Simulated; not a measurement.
# SiV2, a composed functional: a self-consistent calculation at fixed positions

Program: an electronic-structure code (development build), plane waves with its own PAW datasets. The cell is a known structure type with other elements put in, at an estimated volume. It was generated, and needn't be a real material.

## Input

Lengths are in Å, energies in eV and positions fractional. Keys for the starting density, mixing and convergence are left out.

```yaml
crystal:
  lattice:
    - [0.0, 3.067012, 3.067012]
    - [3.067012, 0.0, 3.067012]
    - [3.067012, 3.067012, 0.0]
  atoms:
    - { symbol: Si, position: [0.0, 0.0, 0.0] }
    - { symbol: V, position: [0.25, 0.25, 0.25], spin: 2.0 }
    - { symbol: V, position: [0.75, 0.75, 0.75], spin: 2.0 }
kpoints:
  mp_grid: { grid: [5, 5, 5], shift: [0, 0, 0] }
magnetization:
  spin_polarized: true
scf:
  occupations: { method: gaussian, width: 0.1 }
hamiltonian:
  pseudopotentials: { kind: paw }
  xc:
    exchange: pbe
    correlation: pbe
    exx: { coeff: 0.192, omega: 0.32 }
basis:
  ecutwfc: 420
```

## Result

- Free energy: -6458.7693 eV per cell, -2152.9231 eV per atom (its zero depends on the PAW datasets)
- Energy extrapolated to zero smearing: -6458.7653 eV per cell
- Valence electrons: 30
- k-points at the start of the run: 10
- Spin: collinear
- Total spin moment of the cell: about 0.0 μB

Electrons near each atom are the smooth valence density's integral over a sphere (radii in Å: Si 1.40, V 1.40). The spheres may overlap, only waves up to 11 Å⁻¹ are summed, and the values aren't ionic charges. The spin moments are the program's own, from other spheres that don't overlap.

| Atom | Electrons | Spin moment, μB |
|---|---|---|
| Si 1 | 3.51 | 0.00 |
| V 2 | 11.90 | 2.28 |
| V 3 | 11.90 | -2.28 |

Long-wave Fourier components of the smooth valence density, as its integral over the cell times exp(-iG·r), in electrons:

| h k l | d, Å | Re | Im |
|---|---|---|---|
| 0 0 1 | 3.542 | 1.61 | 0.00 |
| 0 1 0 | 3.542 | 1.61 | 0.00 |
| 1 0 0 | 3.542 | 1.61 | 0.00 |
| 1 1 1 | 3.542 | 1.61 | 0.00 |
| 0 1 1 | 3.067 | -15.7 | 0.00 |
| 1 0 1 | 3.067 | -15.6 | 0.00 |
| 1 1 0 | 3.067 | -15.6 | 0.00 |
| 1 2 1 | 2.169 | 12.7 | 0.00 |
| 2 1 1 | 2.169 | 12.6 | 0.00 |
| 0 1 -1 | 2.169 | 12.6 | 0.00 |
| 1 0 -1 | 2.169 | 12.7 | 0.00 |
| 1 1 2 | 2.169 | 12.7 | 0.00 |
| 1 -1 0 | 2.169 | 12.7 | 0.00 |
| 0 1 2 | 1.849 | -0.20 | 0.00 |

This state isn't known to be the ground state.
